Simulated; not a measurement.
# Ge4Rh4Lu4, PBE: a self-consistent calculation at fixed positions

Program: an electronic-structure code (development build), plane waves with its own PAW datasets. The cell matches entry 1521569 of the Crystallography Open Database, at 0.978 times its volume per atom.

## Input

Lengths are in Å, energies in eV and positions fractional. Keys for the starting density, mixing and convergence are left out.

```yaml
crystal:
  lattice:
    - [6.685846, 0.0, 0.0]
    - [0.0, 4.184609, 0.0]
    - [0.0, 0.0, 7.43721]
  atoms:
    - { symbol: Ge, position: [0.788, 0.25, 0.607] }
    - { symbol: Ge, position: [0.712, 0.75, 0.107] }
    - { symbol: Ge, position: [0.288, 0.25, 0.893] }
    - { symbol: Ge, position: [0.212, 0.75, 0.393] }
    - { symbol: Rh, position: [0.155, 0.25, 0.561] }
    - { symbol: Rh, position: [0.345, 0.75, 0.061] }
    - { symbol: Rh, position: [0.655, 0.25, 0.939] }
    - { symbol: Rh, position: [0.845, 0.75, 0.439] }
    - { symbol: Lu, position: [0.506, 0.25, 0.301] }
    - { symbol: Lu, position: [0.994, 0.75, 0.801] }
    - { symbol: Lu, position: [0.006, 0.25, 0.199] }
    - { symbol: Lu, position: [0.494, 0.75, 0.699] }
kpoints:
  mp_grid: { grid: [3, 4, 3], shift: [0.5, 0.5, 0.5] }
magnetization:
  spin_polarized: false
scf:
  occupations: { method: fermi_dirac }
  lower_state_search: "off"
hamiltonian:
  pseudopotentials: { kind: paw }
  xc: pbe
basis:
  ecutwfc: 420
```

## Result

- Free energy: -101732.4395 eV per cell, -8477.7033 eV per atom (its zero depends on the PAW datasets)
- Energy extrapolated to zero smearing: -101732.3568 eV per cell
- Valence electrons: 224
- k-points at the start of the run: 8
- Spin: not polarised

Electrons near each atom are the smooth valence density's integral over a sphere (radii in Å: Ge 1.40, Rh 1.40, Lu 1.40). The spheres may overlap, only waves up to 11 Å⁻¹ are summed, and the values aren't ionic charges.

| Atom | Electrons |
|---|---|
| Ge 1 | 13.37 |
| Ge 2 | 13.37 |
| Ge 3 | 13.37 |
| Ge 4 | 13.37 |
| Rh 5 | 16.54 |
| Rh 6 | 16.54 |
| Rh 7 | 16.54 |
| Rh 8 | 16.54 |
| Lu 9 | 22.95 |
| Lu 10 | 22.95 |
| Lu 11 | 22.95 |
| Lu 12 | 22.95 |

Long-wave Fourier components of the smooth valence density, as its integral over the cell times exp(-iG·r), in electrons:

| h k l | d, Å | Re | Im |
|---|---|---|---|
| 1 0 1 | 4.972 | -11.7 | 0.00 |
| 1 0 -1 | 4.972 | -11.7 | 0.00 |
| 0 0 2 | 3.719 | -15.9 | 0.00 |
| 0 1 1 | 3.647 | -27.0 | 0.00 |
| 0 1 -1 | 3.647 | 27.0 | 0.00 |
| 2 0 0 | 3.343 | 19.0 | 0.00 |
| 1 0 2 | 3.250 | 10.5 | 0.00 |
| 1 0 -2 | 3.250 | -10.5 | 0.00 |
| 1 1 1 | 3.202 | 3.38 | 0.00 |
| 1 1 -1 | 3.202 | 3.38 | 0.00 |
| 1 -1 1 | 3.202 | -3.38 | 0.00 |
| 1 -1 -1 | 3.202 | -3.38 | 0.00 |
| 2 0 1 | 3.049 | -1.05 | 0.00 |
| 2 0 -1 | 3.049 | 1.05 | 0.00 |

This state isn't known to be the ground state.
